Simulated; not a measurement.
# SbNaH6, PBE: a self-consistent calculation at fixed positions

Program: an electronic-structure code (development build), plane waves with its own PAW datasets. The cell is a known structure type with other elements put in, then strained and with its atoms displaced. It was generated, and needn't be a real material.

## Input

Lengths are in Å, energies in eV and positions fractional. Keys for the starting density, mixing and convergence are left out.

```yaml
crystal:
  lattice:
    - [0.056796, 3.774366, 3.73411]
    - [3.750199, 0.032184, 3.758722]
    - [3.788202, 3.83698, -0.005818]
  atoms:
    - { symbol: Sb, position: [0.996921, 0.017066, 0.96596] }
    - { symbol: Na, position: [0.484337, 0.484898, 0.539433] }
    - { symbol: H, position: [0.729078, 0.278198, 0.252335] }
    - { symbol: H, position: [0.236956, 0.769471, 0.188608] }
    - { symbol: H, position: [0.224966, 0.774211, 0.774467] }
    - { symbol: H, position: [0.78298, 0.202833, 0.771948] }
    - { symbol: H, position: [0.186184, 0.267866, 0.789571] }
    - { symbol: H, position: [0.762444, 0.740807, 0.27079] }
kpoints:
  mp_grid: { grid: [4, 4, 4], shift: [0.0, 0.0, 0.5] }
magnetization:
  spin_polarized: false
scf:
  occupations: { method: fermi_dirac }
  lower_state_search: "off"
hamiltonian:
  pseudopotentials: { kind: paw }
  xc: pbe
basis:
  ecutwfc: 420
```

## Result

- Free energy: -8062.1534 eV per cell, -1007.7692 eV per atom (its zero depends on the PAW datasets)
- Energy extrapolated to zero smearing: -8062.1530 eV per cell
- Valence electrons: 30
- k-points at the start of the run: 32
- Spin: not polarised

Electrons near each atom are the smooth valence density's integral over a sphere (radii in Å: Sb 1.40, Na 1.40, H 0.66). The spheres may overlap, only waves up to 11 Å⁻¹ are summed, and the values aren't ionic charges.

| Atom | Electrons |
|---|---|
| Sb 1 | 13.59 |
| Na 2 | 8.50 |
| H 3 | 0.65 |
| H 4 | 0.70 |
| H 5 | 0.77 |
| H 6 | 0.80 |
| H 7 | 0.74 |
| H 8 | 0.66 |

Long-wave Fourier components of the smooth valence density, as its integral over the cell times exp(-iG·r), in electrons:

| h k l | d, Å | Re | Im |
|---|---|---|---|
| 0 0 1 | 4.382 | 4.34 | 4.04 |
| 1 1 1 | 4.373 | 4.21 | 1.76 |
| 0 1 0 | 4.324 | 3.80 | -1.82 |
| 1 0 0 | 4.286 | 4.32 | -0.39 |
| 1 0 1 | 3.789 | 19.2 | 1.29 |
| 1 1 0 | 3.749 | 19.0 | 0.24 |
| 0 1 1 | 3.740 | 18.9 | 0.43 |
| 1 1 2 | 2.696 | 12.4 | 0.41 |
| 0 1 -1 | 2.676 | 12.3 | -0.66 |
| 1 2 1 | 2.655 | 12.8 | 1.18 |
| 2 1 1 | 2.654 | 13.0 | 1.23 |
| 1 0 -1 | 2.641 | 12.4 | -0.41 |
| 1 -1 0 | 2.629 | 12.8 | 1.00 |
| 1 0 2 | 2.300 | 0.07 | 5.19 |

This state isn't known to be the ground state.
